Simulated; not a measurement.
# GeOs3N, revPBE: a self-consistent calculation at fixed positions

Program: an electronic-structure code (development build), plane waves with its own PAW datasets. The cell is a known structure type with other elements put in, at an estimated volume. It was generated, and needn't be a real material.

## Input

Lengths are in Å, energies in eV and positions fractional. Keys for the starting density, mixing and convergence are left out.

```yaml
crystal:
  lattice:
    - [3.92697753, 0.0, 0.0]
    - [0.0, 3.92697753, 0.0]
    - [0.0, 0.0, 3.92697753]
  atoms:
    - { symbol: Ge, position: [0.0, 0.0, 0.0] }
    - { symbol: Os, position: [0.0, 0.5, 0.5] }
    - { symbol: Os, position: [0.5, 0.0, 0.5] }
    - { symbol: Os, position: [0.5, 0.5, 0.0] }
    - { symbol: "N", position: [0.5, 0.5, 0.5] }
kpoints:
  mp_grid: { grid: [5, 5, 5], shift: [0.0, 0.0, 0.0] }
magnetization:
  spin_polarized: false
scf:
  occupations: { method: fermi_dirac, width: 0.0456 }
  lower_state_search: "off"
hamiltonian:
  pseudopotentials: { kind: paw }
  xc: revpbe
basis:
  ecutwfc: 420
```

## Result

- Free energy: -38860.8937 eV per cell, -7772.1787 eV per atom (its zero depends on the PAW datasets)
- Energy extrapolated to zero smearing: -38860.8828 eV per cell
- Valence electrons: 67
- k-points at the start of the run: 10
- Spin: not polarised

Electrons near each atom are the smooth valence density's integral over a sphere (radii in Å: Ge 1.40, Os 1.40, N 1.02). The spheres may overlap, only waves up to 11 Å⁻¹ are summed, and the values aren't ionic charges.

| Atom | Electrons |
|---|---|
| Ge 1 | 13.18 |
| Os 2 | 15.49 |
| Os 3 | 15.49 |
| Os 4 | 15.49 |
| N 5 | 5.71 |

Long-wave Fourier components of the smooth valence density, as its integral over the cell times exp(-iG·r), in electrons:

| h k l | d, Å | Re | Im |
|---|---|---|---|
| 0 0 1 | 3.927 | -4.12 | 0.00 |
| 0 1 0 | 3.927 | -4.12 | 0.00 |
| 1 0 0 | 3.927 | -4.12 | 0.00 |
| 0 1 1 | 2.777 | 3.79 | 0.00 |
| 0 1 -1 | 2.777 | 3.79 | 0.00 |
| 1 0 1 | 2.777 | 3.79 | 0.00 |
| 1 0 -1 | 2.777 | 3.79 | 0.00 |
| 1 1 0 | 2.777 | 3.79 | 0.00 |
| 1 -1 0 | 2.777 | 3.79 | 0.00 |
| 1 1 1 | 2.267 | 24.5 | 0.00 |
| 1 1 -1 | 2.267 | 24.5 | 0.00 |
| 1 -1 1 | 2.267 | 24.5 | 0.00 |
| 1 -1 -1 | 2.267 | 24.5 | 0.00 |
| 0 0 2 | 1.964 | 24.0 | 0.00 |

This state isn't known to be the ground state.
